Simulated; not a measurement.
# HSr2O6Au, PBE: a self-consistent calculation at fixed positions

Program: an electronic-structure code (development build), plane waves with its own PAW datasets. The cell is a known structure type with other elements put in, then strained and with its atoms displaced. It was generated, and needn't be a real material.

## Input

Lengths are in Å, energies in eV and positions fractional. Keys for the starting density, mixing and convergence are left out.

```yaml
crystal:
  lattice:
    - [0.089971, 4.053975, 4.060626]
    - [3.827984, 0.085365, 4.065232]
    - [3.893099, 4.123695, 0.020251]
  atoms:
    - { symbol: H, position: [0.979551, 0.028708, 0.029658] }
    - { symbol: Sr, position: [0.213446, 0.280723, 0.23131] }
    - { symbol: Sr, position: [0.683131, 0.758579, 0.811686] }
    - { symbol: O, position: [0.762211, 0.240426, 0.223364] }
    - { symbol: O, position: [0.250536, 0.767573, 0.216203] }
    - { symbol: O, position: [0.270556, 0.731869, 0.773618] }
    - { symbol: O, position: [0.826583, 0.262045, 0.72667] }
    - { symbol: O, position: [0.261509, 0.236249, 0.719485] }
    - { symbol: O, position: [0.750408, 0.726392, 0.225282] }
    - { symbol: Au, position: [0.539864, 0.460493, 0.515322] }
kpoints:
  mp_grid: { grid: [4, 4, 4], shift: [0.0, 0.5, 0.5] }
magnetization:
  spin_polarized: false
scf:
  occupations: { method: fermi_dirac }
  lower_state_search: "off"
hamiltonian:
  pseudopotentials: { kind: paw }
  xc: pbe
basis:
  ecutwfc: 420
```

## Result

- Free energy: -23650.5970 eV per cell, -2365.0597 eV per atom (its zero depends on the PAW datasets)
- Energy extrapolated to zero smearing: -23650.4286 eV per cell
- Valence electrons: 76
- k-points at the start of the run: 32
- Spin: not polarised

Electrons near each atom are the smooth valence density's integral over a sphere (radii in Å: H 0.66, Sr 1.40, O 0.95, Au 1.40). The spheres may overlap, only waves up to 11 Å⁻¹ are summed, and the values aren't ionic charges.

| Atom | Electrons |
|---|---|
| H 1 | 0.36 |
| Sr 2 | 8.06 |
| Sr 3 | 8.14 |
| O 4 | 5.55 |
| O 5 | 5.44 |
| O 6 | 5.49 |
| O 7 | 5.49 |
| O 8 | 5.49 |
| O 9 | 5.58 |
| Au 10 | 18.30 |

Long-wave Fourier components of the smooth valence density, as its integral over the cell times exp(-iG·r), in electrons:

| h k l | d, Å | Re | Im |
|---|---|---|---|
| 1 1 1 | 4.657 | -11.6 | 0.65 |
| 0 0 1 | 4.626 | -8.99 | 0.86 |
| 0 1 0 | 4.522 | -15.1 | -3.65 |
| 1 0 0 | 4.514 | -13.1 | 2.81 |
| 1 1 0 | 4.053 | 12.0 | -6.83 |
| 1 0 1 | 4.044 | 12.1 | -6.07 |
| 0 1 1 | 3.813 | 12.4 | 7.64 |
| 2 1 1 | 2.868 | 11.8 | -0.23 |
| 0 1 -1 | 2.857 | 10.5 | 7.31 |
| 1 1 2 | 2.831 | 10.6 | 0.40 |
| 1 2 1 | 2.786 | 11.2 | -4.81 |
| 1 0 -1 | 2.769 | 8.94 | 1.41 |
| 1 -1 0 | 2.721 | 9.00 | 0.15 |
| 2 1 2 | 2.457 | -8.22 | 4.74 |

This state isn't known to be the ground state.
